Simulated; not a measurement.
# TmAg2In, r2SCAN: a self-consistent calculation at fixed positions

Program: an electronic-structure code (development build), plane waves with its own PAW datasets. The cell is a known structure type with other elements put in, at an estimated volume. It was generated, and needn't be a real material.

## Input

Lengths are in Å, energies in eV and positions fractional. Keys for the starting density, mixing and convergence are left out.

```yaml
crystal:
  lattice:
    - [0.0, 3.488085, 3.488085]
    - [3.488085, 0.0, 3.488085]
    - [3.488085, 3.488085, 0.0]
  atoms:
    - { symbol: Tm, position: [0.5, 0.5, 0.5] }
    - { symbol: Ag, position: [0.25, 0.25, 0.25] }
    - { symbol: Ag, position: [0.75, 0.75, 0.75] }
    - { symbol: In, position: [0.0, 0.0, 0.0] }
kpoints:
  mp_grid: { grid: [5, 5, 5], shift: [0.0, 0.0, 0.0] }
magnetization:
  spin_polarized: false
scf:
  occupations: { method: methfessel_paxton, width: 0.105 }
hamiltonian:
  pseudopotentials: { kind: paw }
  xc: r2scan
basis:
  ecutwfc: 500
```

## Result

- Free energy: -33742.8565 eV per cell, -8435.7141 eV per atom (its zero depends on the PAW datasets)
- Energy extrapolated to zero smearing: -33742.8493 eV per cell
- Valence electrons: 74
- k-points at the start of the run: 63 (the crystal's symmetry wasn't imposed)
- Spin: not polarised

Electrons near each atom are the smooth valence density's integral over a sphere (radii in Å: Tm 1.40, Ag 1.40, In 1.40). The spheres may overlap, only waves up to 11 Å⁻¹ are summed, and the values aren't ionic charges.

| Atom | Electrons |
|---|---|
| Tm 1 | 20.88 |
| Ag 2 | 18.09 |
| Ag 3 | 18.09 |
| In 4 | 11.45 |

Long-wave Fourier components of the smooth valence density, as the integral over the cell of the density times exp(-iG·r), in electrons:

| h k l | d, Å | Re | Im |
|---|---|---|---|
| 0 0 1 | 4.028 | -8.76 | 0.00 |
| 0 1 0 | 4.028 | -8.76 | 0.00 |
| 1 0 0 | 4.028 | -8.76 | 0.00 |
| 1 1 1 | 4.028 | -8.76 | 0.00 |
| 0 1 1 | 3.488 | -2.30 | 0.00 |
| 1 0 1 | 3.488 | -2.30 | 0.00 |
| 1 1 0 | 3.488 | -2.30 | 0.00 |
| 0 1 -1 | 2.466 | 41.4 | 0.00 |
| 1 0 -1 | 2.466 | 41.4 | 0.00 |
| 1 1 2 | 2.466 | 41.4 | 0.00 |
| 1 2 1 | 2.466 | 41.4 | 0.00 |
| 1 -1 0 | 2.466 | 41.4 | 0.00 |
| 2 1 1 | 2.466 | 41.4 | 0.00 |
| 0 1 2 | 2.103 | -7.19 | 0.00 |

This state isn't known to be the ground state. Spin polarisation was switched off, and a magnetic state may lie much lower.
